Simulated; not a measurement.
# P2CeNi2, r2SCAN +U: a self-consistent calculation at fixed positions

Program: an electronic-structure code (development build), plane waves with its own PAW datasets. The cell is a known structure type with other elements put in, at an estimated volume. It was generated, and needn't be a real material.

## Input

Lengths are in Å, energies in eV and positions fractional. Keys for the starting density, mixing and convergence are left out.

```yaml
crystal:
  lattice:
    - [0.0, 4.07753796, 0.0]
    - [4.07753796, 0.0, 0.0]
    - [2.03876898, 2.03876898, -4.6237619]
  atoms:
    - { symbol: P, position: [0.375, 0.375, 0.25] }
    - { symbol: P, position: [0.625, 0.625, 0.75] }
    - { symbol: Ce, position: [0.0, 0.0, 0.0] }
    - { symbol: Ni, position: [0.75, 0.25, 0.5] }
    - { symbol: Ni, position: [0.25, 0.75, 0.5] }
kpoints:
  mp_grid: { grid: [5, 5, 4], shift: [0.5, 0.5, 0.5] }
magnetization:
  spin_polarized: true
scf:
  occupations: { method: fermi_dirac }
hamiltonian:
  pseudopotentials: { kind: paw }
  xc: r2scan
  hubbard:
    projectors: atomic
    sites:
      - { species: Ce, l: f, u_eff: 4.96 }
      - { species: Ni, l: d, u_eff: 5.23 }
basis:
  ecutwfc: 500
```

## Result

- Free energy: -19799.3760 eV per cell, -3959.8752 eV per atom (its zero depends on the PAW datasets)
- Energy extrapolated to zero smearing: -19799.3468 eV per cell
- Valence electrons: 58
- k-points at the start of the run: 50 (the crystal's symmetry wasn't imposed)
- Spin: collinear
- Total spin moment of the cell: about 1.0 μB

Electrons near each atom are the smooth valence density's integral over a sphere (radii in Å: P 1.39, Ce 1.40, Ni 1.38). The spheres may overlap, only waves up to 11 Å⁻¹ are summed, and the values aren't ionic charges. The spin moments are the program's own, from other spheres that don't overlap.

| Atom | Electrons | Spin moment, μB |
|---|---|---|
| P 1 | 4.83 | -0.01 |
| P 2 | 4.83 | -0.01 |
| Ce 3 | 9.39 | 0.99 |
| Ni 4 | 18.03 | -0.01 |
| Ni 5 | 18.03 | -0.01 |

Long-wave Fourier components of the smooth valence density, as its integral over the cell times exp(-iG·r), in electrons:

| h k l | d, Å | Re | Im |
|---|---|---|---|
| 0 0 1 | 4.624 | -24.2 | 0.00 |
| 0 1 0 | 3.731 | 2.58 | 0.00 |
| 0 1 1 | 3.731 | 2.58 | 0.00 |
| 1 0 0 | 3.731 | 2.57 | 0.00 |
| 1 0 1 | 3.731 | 2.58 | 0.00 |
| 1 1 1 | 2.883 | -19.6 | 0.00 |
| 1 -1 0 | 2.883 | -19.6 | 0.00 |
| 0 1 2 | 2.459 | 4.44 | 0.00 |
| 0 1 -1 | 2.459 | 4.44 | 0.00 |
| 1 0 2 | 2.459 | 4.42 | 0.00 |
| 1 0 -1 | 2.459 | 4.41 | 0.00 |
| 1 1 0 | 2.447 | 27.6 | 0.00 |
| 1 1 2 | 2.447 | 27.6 | 0.00 |
| 1 -1 1 | 2.447 | 27.6 | 0.00 |

This state isn't known to be the ground state. An open f shell has many self-consistent states, and a run often ends in a higher one.
